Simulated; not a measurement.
# Te4Pr2Se2, PBE: a self-consistent calculation at fixed positions

Program: an electronic-structure code (development build), plane waves with its own PAW datasets. The cell matches entry 1537057 of the Crystallography Open Database, at 1.013 times its volume per atom.

## Input

Lengths are in Å, energies in eV and positions fractional. Keys for the starting density, mixing and convergence are left out.

```yaml
crystal:
  lattice:
    - [4.279448, 0.0, 0.0]
    - [2.139724, -12.58425, 0.0]
    - [0.0, 0.0, -4.278444]
  atoms:
    - { symbol: Te, position: [0.57264, 0.85472, 0.75] }
    - { symbol: Te, position: [0.42736, 0.14528, 0.25] }
    - { symbol: Te, position: [0.92749, 0.14502, 0.75] }
    - { symbol: Te, position: [0.07251, 0.85498, 0.25] }
    - { symbol: Pr, position: [0.1772, 0.6456, 0.75] }
    - { symbol: Pr, position: [0.8228, 0.3544, 0.25] }
    - { symbol: Se, position: [0.29636, 0.40728, 0.75] }
    - { symbol: Se, position: [0.70364, 0.59272, 0.25] }
kpoints:
  mp_grid: { grid: [4, 2, 4], shift: [0.5, 0.0, 0.0] }
magnetization:
  spin_polarized: false
scf:
  occupations: { method: fermi_dirac }
  lower_state_search: "off"
hamiltonian:
  pseudopotentials: { kind: paw }
  xc: pbe
basis:
  ecutwfc: 420
```

## Result

- Free energy: -52735.1287 eV per cell, -6591.8911 eV per atom (its zero depends on the PAW datasets)
- Energy extrapolated to zero smearing: -52734.6471 eV per cell
- Valence electrons: 122
- k-points at the start of the run: 12
- Spin: not polarised

Electrons near each atom are the smooth valence density's integral over a sphere (radii in Å: Te 1.40, Pr 1.40, Se 1.40). The spheres may overlap, only waves up to 11 Å⁻¹ are summed, and the values aren't ionic charges.

| Atom | Electrons |
|---|---|
| Te 1 | 14.06 |
| Te 2 | 14.06 |
| Te 3 | 14.06 |
| Te 4 | 14.06 |
| Pr 5 | 10.35 |
| Pr 6 | 10.35 |
| Se 7 | 15.07 |
| Se 8 | 15.07 |

Long-wave Fourier components of the smooth valence density, as its integral over the cell times exp(-iG·r), in electrons:

| h k l | d, Å | Re | Im |
|---|---|---|---|
| 0 1 0 | 12.584 | -3.24 | 0.00 |
| 0 2 0 | 6.292 | -7.74 | 0.00 |
| 1 0 0 | 4.219 | -0.34 | 0.00 |
| 1 1 0 | 4.219 | -0.34 | 0.00 |
| 0 3 0 | 4.195 | -23.9 | 0.00 |
| 0 1 1 | 4.051 | 1.69 | 0.00 |
| 0 1 -1 | 4.051 | -1.69 | 0.00 |
| 1 2 0 | 3.812 | 4.71 | 0.00 |
| 1 -1 0 | 3.812 | 4.71 | 0.00 |
| 0 2 1 | 3.538 | -8.90 | 0.00 |
| 0 2 -1 | 3.538 | 8.90 | 0.00 |
| 1 3 0 | 3.260 | -13.5 | 0.00 |
| 1 -2 0 | 3.260 | -13.5 | 0.00 |
| 0 4 0 | 3.146 | -59.4 | 0.00 |

This state isn't known to be the ground state.
